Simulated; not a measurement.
# Sb2ZnNa6, HSE06: a self-consistent calculation at fixed positions

Program: an electronic-structure code (development build), plane waves with its own PAW datasets. The cell is a known structure type with other elements put in, at an estimated volume. It was generated, and needn't be a real material.

## Input

Lengths are in Å, energies in eV and positions fractional. Keys for the starting density, mixing and convergence are left out.

```yaml
crystal:
  lattice:
    - [0.0, 5.47291, 0.0]
    - [5.038141, -2.736455, 0.0]
    - [1.307717, 0.0, -9.223093]
  atoms:
    - { symbol: Sb, position: [0.14474, 0.28948, 0.75097] }
    - { symbol: Sb, position: [0.85526, 0.71052, 0.24903] }
    - { symbol: Zn, position: [0.0, 0.0, 0.0] }
    - { symbol: Na, position: [0.4703, 0.9406, 0.7247] }
    - { symbol: Na, position: [0.5297, 0.0594, 0.2753] }
    - { symbol: Na, position: [0.2926, 0.5852, 0.0705] }
    - { symbol: Na, position: [0.7074, 0.4148, 0.9295] }
    - { symbol: Na, position: [0.1736, 0.3472, 0.4092] }
    - { symbol: Na, position: [0.8264, 0.6528, 0.5908] }
kpoints:
  mp_grid: { grid: [2, 2, 1], shift: [0, 0, 0] }
magnetization:
  spin_polarized: false
scf:
  occupations: { method: fermi_dirac, width: 0.0183 }
hamiltonian:
  pseudopotentials: { kind: paw }
  xc: hse06
basis:
  ecutwfc: 420
```

## Result

The hybrid ran on the mesh above. Its free energy and density were then corrected to a 4×4×2 mesh, by adding the change that a PBE run showed between the two meshes.

- Free energy: -25218.2127 eV per cell, -2802.0236 eV per atom (its zero depends on the PAW datasets)
- Valence electrons: 96
- k-points at the start of the run: 3
- Spin: not polarised

Electrons near each atom are the smooth valence density's integral over a sphere (radii in Å: Sb 1.40, Zn 1.40, Na 1.40). The spheres may overlap, only waves up to 11 Å⁻¹ are summed, and the values aren't ionic charges.

| Atom | Electrons |
|---|---|
| Sb 1 | 13.14 |
| Sb 2 | 13.14 |
| Zn 3 | 11.18 |
| Na 4 | 8.25 |
| Na 5 | 8.25 |
| Na 6 | 8.25 |
| Na 7 | 8.25 |
| Na 8 | 8.23 |
| Na 9 | 8.23 |

Long-wave Fourier components of the smooth valence density, as its integral over the cell times exp(-iG·r), in electrons:

| h k l | d, Å | Re | Im |
|---|---|---|---|
| 0 0 1 | 9.223 | 9.98 | 0.00 |
| 0 1 0 | 4.988 | -3.45 | 0.00 |
| 1 0 0 | 4.798 | 12.8 | 0.00 |
| 1 -1 0 | 4.798 | 12.8 | 0.00 |
| 0 1 1 | 4.671 | 17.5 | 0.00 |
| 0 0 2 | 4.612 | -12.0 | 0.00 |
| 1 0 1 | 4.380 | 10.4 | 0.00 |
| 1 -1 -1 | 4.380 | 10.4 | 0.00 |
| 0 1 -1 | 4.151 | -9.86 | 0.00 |
| 1 0 -1 | 4.144 | -4.31 | 0.00 |
| 1 -1 1 | 4.144 | -4.31 | 0.00 |
| 0 1 2 | 3.651 | 8.68 | 0.00 |
| 1 0 2 | 3.443 | 10.5 | 0.00 |
| 1 -1 -2 | 3.443 | 10.5 | 0.00 |

This state isn't known to be the ground state.
